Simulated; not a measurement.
# Ga4Eu2, PBE: a self-consistent calculation at fixed positions

Program: an electronic-structure code (development build), plane waves with its own PAW datasets. The cell matches entry 1524294 of the Crystallography Open Database, at 1.005 times its volume per atom.

## Input

Lengths are in Å, energies in eV and positions fractional. Keys for the starting density, mixing and convergence are left out.

```yaml
crystal:
  lattice:
    - [4.3523603, 0.0, 0.0]
    - [-4.3523603, 7.53850841, 0.0]
    - [0.0, 0.0, 4.52765675]
  atoms:
    - { symbol: Ga, position: [0.3333, 0.33335, 0.5] }
    - { symbol: Ga, position: [0.3333, 0.83335, 0.5] }
    - { symbol: Ga, position: [0.6666, 0.16665, 0.5] }
    - { symbol: Ga, position: [0.6666, 0.66665, 0.5] }
    - { symbol: Eu, position: [0.0, 0.0, 0.0], spin: 7.0 }
    - { symbol: Eu, position: [0.0, 0.5, 0.0], spin: 7.0 }
kpoints:
  mp_grid: { grid: [5, 3, 4], shift: [0.0, 0.0, 0.0] }
magnetization:
  spin_polarized: true
scf:
  occupations: { method: fermi_dirac, width: 0.0107 }
hamiltonian:
  pseudopotentials: { kind: paw }
  xc: pbe
basis:
  ecutwfc: 420
```

## Result

- Free energy: -32668.2752 eV per cell, -5444.7125 eV per atom (its zero depends on the PAW datasets)
- Energy extrapolated to zero smearing: -32668.2736 eV per cell
- Valence electrons: 86
- k-points at the start of the run: 24
- Spin: collinear
- Total spin moment of the cell: about 14.0 μB

Electrons near each atom are the smooth valence density's integral over a sphere (radii in Å: Ga 1.40, Eu 1.40). The spheres may overlap, only waves up to 11 Å⁻¹ are summed, and the values aren't ionic charges. The spin moments are the program's own, from other spheres that don't overlap.

| Atom | Electrons | Spin moment, μB |
|---|---|---|
| Ga 1 | 12.12 | -0.01 |
| Ga 2 | 12.12 | -0.01 |
| Ga 3 | 12.12 | -0.01 |
| Ga 4 | 12.12 | -0.01 |
| Eu 5 | 14.72 | 6.78 |
| Eu 6 | 14.72 | 6.78 |

Long-wave Fourier components of the smooth valence density, as its integral over the cell times exp(-iG·r), in electrons:

| h k l | d, Å | Re | Im |
|---|---|---|---|
| 0 0 1 | 4.528 | -18.0 | 0.00 |
| 1 0 0 | 3.769 | 2.60 | -0.01 |
| 1 -2 0 | 3.769 | 2.60 | -0.01 |
| 0 2 0 | 3.769 | 2.62 | 0.00 |
| 1 0 1 | 2.897 | 36.6 | 0.01 |
| 1 0 -1 | 2.897 | 36.6 | 0.01 |
| 1 -2 1 | 2.897 | 36.6 | 0.01 |
| 1 -2 -1 | 2.897 | 36.6 | 0.01 |
| 0 2 1 | 2.897 | 36.6 | 0.00 |
| 0 2 -1 | 2.897 | 36.6 | 0.00 |
| 0 0 2 | 2.264 | 44.6 | 0.00 |
| 2 -2 0 | 2.176 | 43.0 | 0.02 |
| 1 2 0 | 2.176 | 43.0 | 0.01 |
| 1 -4 0 | 2.176 | 43.0 | 0.01 |

This state isn't known to be the ground state.
